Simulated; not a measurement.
# SrN2CP, PBE: a self-consistent calculation at fixed positions

Program: an electronic-structure code (development build), plane waves with its own PAW datasets. The cell is a crystal's, with a point defect. It was generated, and needn't be a real material.

## Input

Lengths are in Å, energies in eV and positions fractional. Keys for the starting density, mixing and convergence are left out.

```yaml
crystal:
  lattice:
    - [2.130379, 3.70363, -0.038006]
    - [-2.18446, 3.734853, 0.03393]
    - [-2.257128, 1.252388, 5.403623]
  atoms:
    - { symbol: Sr, position: [0.484847, 0.009094, 0.486054] }
    - { symbol: "N", position: [0.0766, 0.828197, 0.238496] }
    - { symbol: "N", position: [0.917321, 0.163021, 0.748742] }
    - { symbol: C, position: [0.994756, 0.986786, 0.002806] }
    - { symbol: P, position: [0.38046, 0.253202, 0.921037] }
kpoints:
  mp_grid: { grid: [5, 5, 4], shift: [0.5, 0.5, 0.5] }
magnetization:
  spin_polarized: false
scf:
  occupations: { method: fermi_dirac }
  lower_state_search: "off"
hamiltonian:
  pseudopotentials: { kind: paw }
  xc: pbe
basis:
  ecutwfc: 420
```

## Result

- Free energy: -5317.6523 eV per cell, -1063.5305 eV per atom (its zero depends on the PAW datasets)
- Energy extrapolated to zero smearing: -5317.6073 eV per cell
- Valence electrons: 29
- k-points at the start of the run: 50
- Spin: not polarised

Electrons near each atom are the smooth valence density's integral over a sphere (radii in Å: Sr 1.40, N 1.02, C 1.06, P 1.39). The spheres may overlap, only waves up to 11 Å⁻¹ are summed, and the values aren't ionic charges.

| Atom | Electrons |
|---|---|
| Sr 1 | 8.00 |
| N 2 | 5.16 |
| N 3 | 4.95 |
| C 4 | 4.77 |
| P 5 | 4.25 |

Long-wave Fourier components of the smooth valence density, as its integral over the cell times exp(-iG·r), in electrons:

| h k l | d, Å | Re | Im |
|---|---|---|---|
| 0 0 1 | 5.366 | -0.63 | 1.04 |
| 0 1 1 | 3.680 | 4.86 | -1.77 |
| 1 1 0 | 3.625 | 1.75 | 2.32 |
| 1 0 0 | 3.590 | 1.84 | -2.10 |
| 1 0 -1 | 3.406 | 9.24 | -0.43 |
| 1 1 1 | 3.374 | 9.51 | 1.94 |
| 0 1 0 | 3.366 | 11.2 | -2.00 |
| 0 1 2 | 2.785 | 4.39 | -0.50 |
| 1 1 -1 | 2.733 | 2.49 | 1.38 |
| 1 0 1 | 2.688 | 2.54 | -0.68 |
| 0 0 2 | 2.683 | 0.30 | 1.04 |
| 1 0 -2 | 2.467 | -7.62 | 0.99 |
| 1 1 2 | 2.432 | -7.21 | -1.36 |
| 0 1 -1 | 2.410 | -6.82 | 0.08 |

This state isn't known to be the ground state.
